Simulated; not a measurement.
# Rb4Mn2Na2O8, r2SCAN: a self-consistent calculation at fixed positions

Program: an electronic-structure code (development build), plane waves with its own PAW datasets. The cell is strained, with displaced atoms. It was generated, and needn't be a real material.

## Input

Lengths are in Å, energies in eV and positions fractional. Keys for the starting density, mixing and convergence are left out.

```yaml
crystal:
  lattice:
    - [5.918406, -0.002844, -0.006542]
    - [-0.00288, 5.999931, 0.008418]
    - [-0.317321, 0.011328, 7.960024]
  atoms:
    - { symbol: Rb, position: [0.299582, 0.247242, 0.505641] }
    - { symbol: Rb, position: [0.707251, 0.749455, 0.498978] }
    - { symbol: Rb, position: [0.844141, 0.250063, 0.820974] }
    - { symbol: Rb, position: [0.152306, 0.759954, 0.183003] }
    - { symbol: Mn, position: [0.78732, 0.253109, 0.259699] }
    - { symbol: Mn, position: [0.210964, 0.75302, 0.739499] }
    - { symbol: Na, position: [0.360967, 0.25079, 0.026322] }
    - { symbol: Na, position: [0.625842, 0.757264, 0.97979] }
    - { symbol: O, position: [0.804881, 0.243677, 0.468063] }
    - { symbol: O, position: [0.199319, 0.745635, 0.537716] }
    - { symbol: O, position: [0.061169, 0.257645, 0.179684] }
    - { symbol: O, position: [0.946665, 0.745414, 0.817464] }
    - { symbol: O, position: [0.648075, 0.009441, 0.175615] }
    - { symbol: O, position: [0.350173, 0.522594, 0.820097] }
    - { symbol: O, position: [0.365589, 0.975473, 0.816348] }
    - { symbol: O, position: [0.640028, 0.481708, 0.183579] }
kpoints:
  mp_grid: { grid: [3, 3, 3], shift: [0.5, 0.5, 0.5] }
magnetization:
  spin_polarized: false
scf:
  occupations: { method: fermi_dirac }
  lower_state_search: "off"
hamiltonian:
  pseudopotentials: { kind: paw }
  xc: r2scan
basis:
  ecutwfc: 500
```

## Result

- Free energy: -28452.8986 eV per cell, -1778.3062 eV per atom (its zero depends on the PAW datasets)
- Energy extrapolated to zero smearing: -28452.6444 eV per cell
- Valence electrons: 132
- k-points at the start of the run: 14
- Spin: not polarised

Electrons near each atom are the smooth valence density's integral over a sphere (radii in Å: Rb 1.40, Mn 1.40, Na 1.40, O 0.95). The spheres may overlap, only waves up to 11 Å⁻¹ are summed, and the values aren't ionic charges.

| Atom | Electrons |
|---|---|
| Rb 1 | 7.48 |
| Rb 2 | 7.48 |
| Rb 3 | 7.47 |
| Rb 4 | 7.47 |
| Mn 5 | 16.78 |
| Mn 6 | 17.42 |
| Na 7 | 8.44 |
| Na 8 | 8.48 |
| O 9 | 5.71 |
| O 10 | 5.77 |
| O 11 | 5.65 |
| O 12 | 5.68 |
| O 13 | 5.63 |
| O 14 | 5.67 |
| O 15 | 5.68 |
| O 16 | 5.67 |

Long-wave Fourier components of the smooth valence density, as its integral over the cell times exp(-iG·r), in electrons:

| h k l | d, Å | Re | Im |
|---|---|---|---|
| 0 0 1 | 7.960 | 9.28 | 0.10 |
| 0 1 0 | 6.000 | 0.52 | 0.64 |
| 1 0 0 | 5.913 | -0.44 | -0.42 |
| 1 0 -1 | 4.843 | -36.8 | -0.34 |
| 0 1 1 | 4.798 | -29.9 | 0.36 |
| 0 1 -1 | 4.785 | 30.5 | -0.25 |
| 1 0 1 | 4.656 | 18.6 | -0.19 |
| 1 -1 0 | 4.213 | -19.3 | 0.81 |
| 1 1 0 | 4.210 | 18.1 | -0.12 |
| 0 0 2 | 3.980 | -16.0 | -1.48 |
| 1 -1 -1 | 3.773 | 1.42 | 2.85 |
| 1 1 -1 | 3.764 | -1.72 | -0.59 |
| 1 1 1 | 3.680 | -15.8 | -0.05 |
| 1 -1 1 | 3.677 | 14.3 | -0.31 |

This state isn't known to be the ground state.
